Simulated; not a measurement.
# Fe2Si2O6, PBEsol: a self-consistent calculation at fixed positions

Program: an electronic-structure code (development build), plane waves with its own PAW datasets. The cell is strained, with displaced atoms. It was generated, and needn't be a real material.

## Input

Lengths are in Å, energies in eV and positions fractional. Keys for the starting density, mixing and convergence are left out.

```yaml
crystal:
  lattice:
    - [-0.018674, 5.491694, -0.032489]
    - [4.993884, -2.763031, 0.019696]
    - [-0.001708, 0.014798, -2.467797]
  atoms:
    - { symbol: Fe, position: [0.511928, 0.503212, 0.002212] }
    - { symbol: Fe, position: [0.998277, 0.492498, 0.989545] }
    - { symbol: Si, position: [0.00174, 0.995337, 0.975129] }
    - { symbol: Si, position: [0.514642, 0.00698, 0.475225] }
    - { symbol: O, position: [0.703396, 0.992505, 0.995551] }
    - { symbol: O, position: [0.296722, 0.997516, 0.982373] }
    - { symbol: O, position: [0.334466, 0.666691, 0.473145] }
    - { symbol: O, position: [0.6604, 0.32169, 0.522697] }
    - { symbol: O, position: [0.105604, 0.212743, 0.516509] }
    - { symbol: O, position: [0.882945, 0.771622, 0.52301] }
kpoints:
  mp_grid: { grid: [4, 4, 7], shift: [0.5, 0.0, 0.0] }
magnetization:
  spin_polarized: false
scf:
  occupations: { method: fermi_dirac }
  lower_state_search: "off"
hamiltonian:
  pseudopotentials: { kind: paw }
  xc: pbesol
basis:
  ecutwfc: 420
```

## Result

- Free energy: -13501.4349 eV per cell, -1350.1435 eV per atom (its zero depends on the PAW datasets)
- Energy extrapolated to zero smearing: -13501.2419 eV per cell
- Valence electrons: 76
- k-points at the start of the run: 56
- Spin: not polarised

Electrons near each atom are the smooth valence density's integral over a sphere (radii in Å: Fe 1.40, Si 1.40, O 0.95). The spheres may overlap, only waves up to 11 Å⁻¹ are summed, and the values aren't ionic charges.

| Atom | Electrons |
|---|---|
| Fe 1 | 16.22 |
| Fe 2 | 16.19 |
| Si 3 | 9.79 |
| Si 4 | 9.29 |
| O 5 | 6.27 |
| O 6 | 6.21 |
| O 7 | 5.88 |
| O 8 | 5.99 |
| O 9 | 6.10 |
| O 10 | 6.08 |

Long-wave Fourier components of the smooth valence density, as the integral over the cell of the density times exp(-iG·r), in electrons:

| h k l | d, Å | Re | Im |
|---|---|---|---|
| 0 1 0 | 4.984 | -15.2 | -0.16 |
| 1 -1 0 | 4.824 | -0.07 | -0.15 |
| 1 0 0 | 4.796 | -0.36 | 1.54 |
| 1 -2 0 | 2.852 | 2.13 | -0.68 |
| 1 1 0 | 2.834 | 1.64 | -1.56 |
| 2 -1 0 | 2.746 | -10.4 | 1.92 |
| 0 2 0 | 2.492 | 17.5 | -0.03 |
| 0 0 1 | 2.468 | 12.6 | 1.97 |
| 2 -2 0 | 2.412 | 12.2 | -1.35 |
| 2 0 0 | 2.398 | 12.2 | -1.39 |
| 0 1 -1 | 2.213 | -10.4 | -0.15 |
| 0 1 1 | 2.210 | -8.77 | 0.38 |
| 1 -1 1 | 2.207 | -2.01 | -0.13 |
| 1 0 1 | 2.203 | -3.99 | 2.08 |

This state isn't known to be the ground state. Spin polarisation was switched off, and a magnetic state may lie much lower.
